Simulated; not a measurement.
# Ge4Ce2Ni2, PBE: a self-consistent calculation at fixed positions

Program: an electronic-structure code (development build), plane waves with its own PAW datasets. The cell matches entry 1528026 of the Crystallography Open Database, at 0.961 times its volume per atom.

## Input

Lengths are in Å, energies in eV and positions fractional. Keys for the starting density, mixing and convergence are left out.

```yaml
crystal:
  lattice:
    - [2.09179858, 8.26742038, 0.0]
    - [2.09179858, -8.26742038, 0.0]
    - [0.0, 0.0, -4.14540476]
  atoms:
    - { symbol: Ge, position: [0.4572, 0.5428, 0.75] }
    - { symbol: Ge, position: [0.5428, 0.4572, 0.25] }
    - { symbol: Ce, position: [0.1087, 0.8913, 0.75], spin: 1.0 }
    - { symbol: Ce, position: [0.8913, 0.1087, 0.25], spin: 1.0 }
    - { symbol: Ge, position: [0.7483, 0.2517, 0.75] }
    - { symbol: Ge, position: [0.2517, 0.7483, 0.25] }
    - { symbol: Ni, position: [0.3179, 0.6821, 0.75], spin: 2.0 }
    - { symbol: Ni, position: [0.6821, 0.3179, 0.25], spin: 2.0 }
kpoints:
  mp_grid: { grid: [5, 5, 4], shift: [0.5, 0.5, 0.0] }
magnetization:
  spin_polarized: true
scf:
  occupations: { method: fermi_dirac, width: 0.0514 }
hamiltonian:
  pseudopotentials: { kind: paw }
  xc: pbe
basis:
  ecutwfc: 420
```

## Result

- Free energy: -42016.3341 eV per cell, -5252.0418 eV per atom (its zero depends on the PAW datasets)
- Energy extrapolated to zero smearing: -42016.2890 eV per cell
- Valence electrons: 116
- k-points at the start of the run: 27
- Spin: collinear
- Total spin moment of the cell: about 0.7 μB

Electrons near each atom are the smooth valence density's integral over a sphere (radii in Å: Ge 1.40, Ce 1.40, Ni 1.38). The spheres may overlap, only waves up to 11 Å⁻¹ are summed, and the values aren't ionic charges. The spin moments are the program's own, from other spheres that don't overlap.

| Atom | Electrons | Spin moment, μB |
|---|---|---|
| Ge 1 | 13.23 | 0.00 |
| Ge 2 | 13.23 | 0.00 |
| Ce 3 | 9.42 | 0.31 |
| Ce 4 | 9.42 | 0.31 |
| Ge 5 | 13.32 | 0.00 |
| Ge 6 | 13.32 | 0.00 |
| Ni 7 | 18.11 | -0.01 |
| Ni 8 | 18.11 | -0.01 |

Long-wave Fourier components of the smooth valence density, as its integral over the cell times exp(-iG·r), in electrons:

| h k l | d, Å | Re | Im |
|---|---|---|---|
| 1 -1 0 | 8.267 | -22.2 | 0.00 |
| 2 -2 0 | 4.134 | 16.2 | 0.00 |
| 0 1 0 | 4.056 | -23.8 | 0.00 |
| 1 0 0 | 4.056 | -23.8 | 0.00 |
| 1 -1 1 | 3.706 | -21.0 | 0.00 |
| 1 -1 -1 | 3.706 | 21.0 | 0.00 |
| 1 -2 0 | 3.332 | 8.99 | 0.00 |
| 2 -1 0 | 3.332 | 8.99 | 0.00 |
| 2 -2 1 | 2.927 | 12.5 | 0.00 |
| 2 -2 -1 | 2.927 | -12.5 | 0.00 |
| 0 1 1 | 2.899 | -15.8 | 0.00 |
| 0 1 -1 | 2.899 | 15.8 | 0.00 |
| 1 0 1 | 2.899 | 15.8 | 0.00 |
| 1 0 -1 | 2.899 | -15.8 | 0.00 |

This state isn't known to be the ground state. An open f shell has many self-consistent states, and a run often ends in a higher one.
